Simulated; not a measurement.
# Sm2SiTaO6, a composed functional +U: a self-consistent calculation at fixed positions

Program: an electronic-structure code (development build), plane waves with its own PAW datasets. The cell is a known structure type with other elements put in, at an estimated volume. It was generated, and needn't be a real material.

## Input

Lengths are in Å, energies in eV and positions fractional. Keys for the starting density, mixing and convergence are left out.

```yaml
crystal:
  lattice:
    - [0.0, 5.540961, 0.0]
    - [5.540961, 0.0, 0.0]
    - [2.770481, 2.770481, -3.923067]
  atoms:
    - { symbol: Sm, position: [0.75, 0.25, 0.5] }
    - { symbol: Sm, position: [0.25, 0.75, 0.5] }
    - { symbol: Si, position: [0.0, 0.0, 0.0] }
    - { symbol: Ta, position: [0.5, 0.5, 0.0] }
    - { symbol: O, position: [0.2499, 0.2499, 0.5002] }
    - { symbol: O, position: [0.7501, 0.7501, 0.4998] }
    - { symbol: O, position: [0.2327, 0.2671, 0.0] }
    - { symbol: O, position: [0.2671, 0.7673, 0.0] }
    - { symbol: O, position: [0.7673, 0.7329, 0.0] }
    - { symbol: O, position: [0.7329, 0.2327, 0.0] }
kpoints:
  mp_grid: { grid: [4, 4, 5], shift: [0.5, 0.5, 0.0] }
magnetization:
  spin_polarized: false
scf:
  occupations: { method: fermi_dirac }
hamiltonian:
  pseudopotentials: { kind: paw }
  xc:
    exchange: { pbe: { weight: 1.0, kappa: 0.83, mu: 0.1792 } }
    correlation: lda
  hubbard:
    projectors: all-electron-ortho-atomic
    sites: [{ species: Sm, l: f, u_eff: 7.36 }]
basis:
  ecutwfc: 420
```

## Result

- Free energy: -30577.1207 eV per cell, -3057.7121 eV per atom (its zero depends on the PAW datasets)
- Energy extrapolated to zero smearing: -30577.0532 eV per cell
- Valence electrons: 85
- k-points at the start of the run: 40
- Spin: not polarised

Electrons near each atom are the smooth valence density's integral over a sphere (radii in Å: Sm 1.40, Si 1.40, Ta 1.40, O 0.95). The spheres may overlap, only waves up to 11 Å⁻¹ are summed, and the values aren't ionic charges.

| Atom | Electrons |
|---|---|
| Sm 1 | 13.84 |
| Sm 2 | 13.84 |
| Si 3 | 4.20 |
| Ta 4 | 12.25 |
| O 5 | 5.81 |
| O 6 | 5.81 |
| O 7 | 5.81 |
| O 8 | 5.81 |
| O 9 | 5.81 |
| O 10 | 5.81 |

Eigenvalues of the Hubbard occupation matrices (for one spin):

- Sm 1 4f: 0.00 0.01 0.01 0.01 0.99 1.00 1.00
- Sm 2 4f: 0.00 0.01 0.01 0.01 0.99 1.00 1.00

Long-wave Fourier components of the smooth valence density, as its integral over the cell times exp(-iG·r), in electrons:

| h k l | d, Å | Re | Im |
|---|---|---|---|
| 0 1 1 | 4.526 | -7.11 | 0.00 |
| 1 0 1 | 4.526 | -7.11 | 0.00 |
| 0 1 0 | 4.526 | -7.11 | 0.00 |
| 1 0 0 | 4.526 | -7.11 | 0.00 |
| 0 0 1 | 3.923 | -1.54 | 0.00 |
| 1 1 1 | 3.918 | -1.80 | 0.00 |
| 1 -1 0 | 3.918 | -1.80 | 0.00 |
| 1 1 2 | 2.772 | 14.3 | 0.00 |
| 1 -1 1 | 2.772 | 14.2 | 0.00 |
| 1 -1 -1 | 2.772 | 14.3 | 0.00 |
| 1 1 0 | 2.772 | 14.3 | 0.00 |
| 0 2 1 | 2.771 | 14.9 | 0.00 |
| 2 0 1 | 2.771 | 14.8 | 0.00 |
| 0 1 2 | 2.365 | -4.41 | 0.00 |

This state isn't known to be the ground state.
